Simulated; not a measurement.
# Bi2Te2S, PBE: a self-consistent calculation at fixed positions

Program: an electronic-structure code (development build), plane waves with its own PAW datasets. The cell is strained, with displaced atoms. It was generated, and needn't be a real material.

## Input

Lengths are in Å, energies in eV and positions fractional. Keys for the starting density, mixing and convergence are left out.

```yaml
crystal:
  lattice:
    - [4.211984, -0.016267, -0.040599]
    - [-2.12008, 3.659924, 0.055594]
    - [-2.205499, 1.320572, 9.844224]
  atoms:
    - { symbol: Bi, position: [0.080231, 0.928454, 0.29487] }
    - { symbol: Bi, position: [0.888641, 0.109105, 0.695542] }
    - { symbol: Te, position: [0.735355, 0.262061, 0.137278] }
    - { symbol: Te, position: [0.244716, 0.664918, 0.864966] }
    - { symbol: S, position: [0.511577, 0.534911, 0.472361] }
kpoints:
  mp_grid: { grid: [5, 5, 2], shift: [0.5, 0.0, 0.5] }
magnetization:
  spin_polarized: false
scf:
  occupations: { method: fermi_dirac }
  lower_state_search: "off"
hamiltonian:
  pseudopotentials: { kind: paw }
  xc: pbe
basis:
  ecutwfc: 420
```

## Result

- Free energy: -39655.2050 eV per cell, -7931.0410 eV per atom (its zero depends on the PAW datasets)
- Energy extrapolated to zero smearing: -39655.2024 eV per cell
- Valence electrons: 68
- k-points at the start of the run: 25
- Spin: not polarised

Electrons near each atom are the smooth valence density's integral over a sphere (radii in Å: Bi 1.40, Te 1.40, S 1.32). The spheres may overlap, only waves up to 11 Å⁻¹ are summed, and the values aren't ionic charges.

| Atom | Electrons |
|---|---|
| Bi 1 | 12.81 |
| Bi 2 | 12.71 |
| Te 3 | 14.25 |
| Te 4 | 14.11 |
| S 5 | 5.16 |

Long-wave Fourier components of the smooth valence density, as its integral over the cell times exp(-iG·r), in electrons:

| h k l | d, Å | Re | Im |
|---|---|---|---|
| 0 0 1 | 9.809 | 5.69 | -1.40 |
| 0 0 2 | 4.905 | -17.7 | 0.44 |
| 1 -1 -1 | 3.644 | 2.49 | 3.94 |
| 0 1 0 | 3.615 | 5.92 | -2.57 |
| 1 0 0 | 3.606 | 11.2 | 1.74 |
| 0 1 1 | 3.560 | -11.2 | -4.91 |
| 1 0 -1 | 3.536 | -8.00 | -1.60 |
| 1 -1 0 | 3.530 | -9.67 | 5.34 |
| 1 -1 -2 | 3.312 | -2.36 | -4.36 |
| 0 0 3 | 3.270 | -5.89 | 0.05 |
| 1 0 1 | 3.251 | 4.36 | -0.57 |
| 0 1 -1 | 3.246 | 0.05 | 3.23 |
| 0 1 2 | 3.130 | -36.3 | -3.20 |
| 1 0 -2 | 3.103 | -37.8 | -0.90 |

This state isn't known to be the ground state.
